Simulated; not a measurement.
# Sc4Ge4Au4, PBE: a self-consistent calculation at fixed positions

Program: an electronic-structure code (development build), plane waves with its own PAW datasets. The cell is a slab in vacuum. It was generated, and needn't be a real material.

## Input

Lengths are in Å, energies in eV and positions fractional. Keys for the starting density, mixing and convergence are left out.

```yaml
crystal:
  lattice:
    - [4.290364, 0.0, 0.0]
    - [-0.140701, 6.606146, 0.0]
    - [0.0, 0.0, 23.37383905]
  atoms:
    - { symbol: Sc, position: [0.073398, 0.971128, 0.36365443] }
    - { symbol: Sc, position: [0.587663, 0.02409, 0.52171799] }
    - { symbol: Sc, position: [0.105956, 0.505865, 0.36438691] }
    - { symbol: Sc, position: [0.611098, 0.537816, 0.52011712] }
    - { symbol: Ge, position: [0.546092, 0.327447, 0.42380079] }
    - { symbol: Ge, position: [0.069722, 0.309048, 0.57345223] }
    - { symbol: Ge, position: [0.08018, 0.811003, 0.46630666] }
    - { symbol: Ge, position: [0.587859, 0.78214, 0.63634558] }
    - { symbol: Au, position: [0.603548, 0.716431, 0.41083289] }
    - { symbol: Au, position: [0.101536, 0.690983, 0.5767539] }
    - { symbol: Au, position: [0.095771, 0.233182, 0.46545737] }
    - { symbol: Au, position: [0.561214, 0.216836, 0.62152333] }
kpoints:
  mp_grid: { grid: [4, 3, 1], shift: [0.0, 0.0, 0.0] }
magnetization:
  spin_polarized: false
scf:
  occupations: { method: fermi_dirac, width: 0.0493 }
  lower_state_search: "off"
hamiltonian:
  pseudopotentials: { kind: paw }
  xc: pbe
efield:
  axis: 3
  dipole_correction: true
basis:
  ecutwfc: 420
```

## Result

- Free energy: -78321.5000 eV per cell, -6526.7917 eV per atom (its zero depends on the PAW datasets)
- Energy extrapolated to zero smearing: -78321.4504 eV per cell
- Valence electrons: 176
- k-points at the start of the run: 7
- Spin: not polarised

Electrons near each atom are the smooth valence density's integral over a sphere (radii in Å: Sc 1.40, Ge 1.40, Au 1.40). The spheres may overlap, only waves up to 11 Å⁻¹ are summed, and the values aren't ionic charges.

| Atom | Electrons |
|---|---|
| Sc 1 | 9.45 |
| Sc 2 | 9.57 |
| Sc 3 | 9.55 |
| Sc 4 | 9.72 |
| Ge 5 | 13.44 |
| Ge 6 | 13.21 |
| Ge 7 | 13.20 |
| Ge 8 | 12.68 |
| Au 9 | 18.12 |
| Au 10 | 18.07 |
| Au 11 | 18.23 |
| Au 12 | 17.89 |

Long-wave Fourier components of the smooth valence density, as its integral over the cell times exp(-iG·r), in electrons:

| h k l | d, Å | Re | Im |
|---|---|---|---|
| 0 0 1 | 23.374 | -148 | 1.56 |
| 0 0 2 | 11.687 | 79.8 | -1.41 |
| 0 0 3 | 7.791 | -8.13 | -1.66 |
| 0 1 0 | 6.606 | -7.70 | 3.07 |
| 0 1 1 | 6.357 | 11.2 | 2.03 |
| 0 1 -1 | 6.357 | 3.33 | -3.83 |
| 0 0 4 | 5.843 | -35.1 | 7.19 |
| 0 1 2 | 5.751 | -11.2 | -6.90 |
| 0 1 -2 | 5.751 | 0.49 | -0.88 |
| 0 1 3 | 5.039 | 5.44 | 6.99 |
| 0 1 -3 | 5.039 | -3.28 | 8.12 |
| 0 0 5 | 4.675 | 40.7 | -12.7 |
| 0 1 4 | 4.377 | 6.05 | -1.49 |
| 0 1 -4 | 4.377 | 4.89 | -13.5 |

This state isn't known to be the ground state.
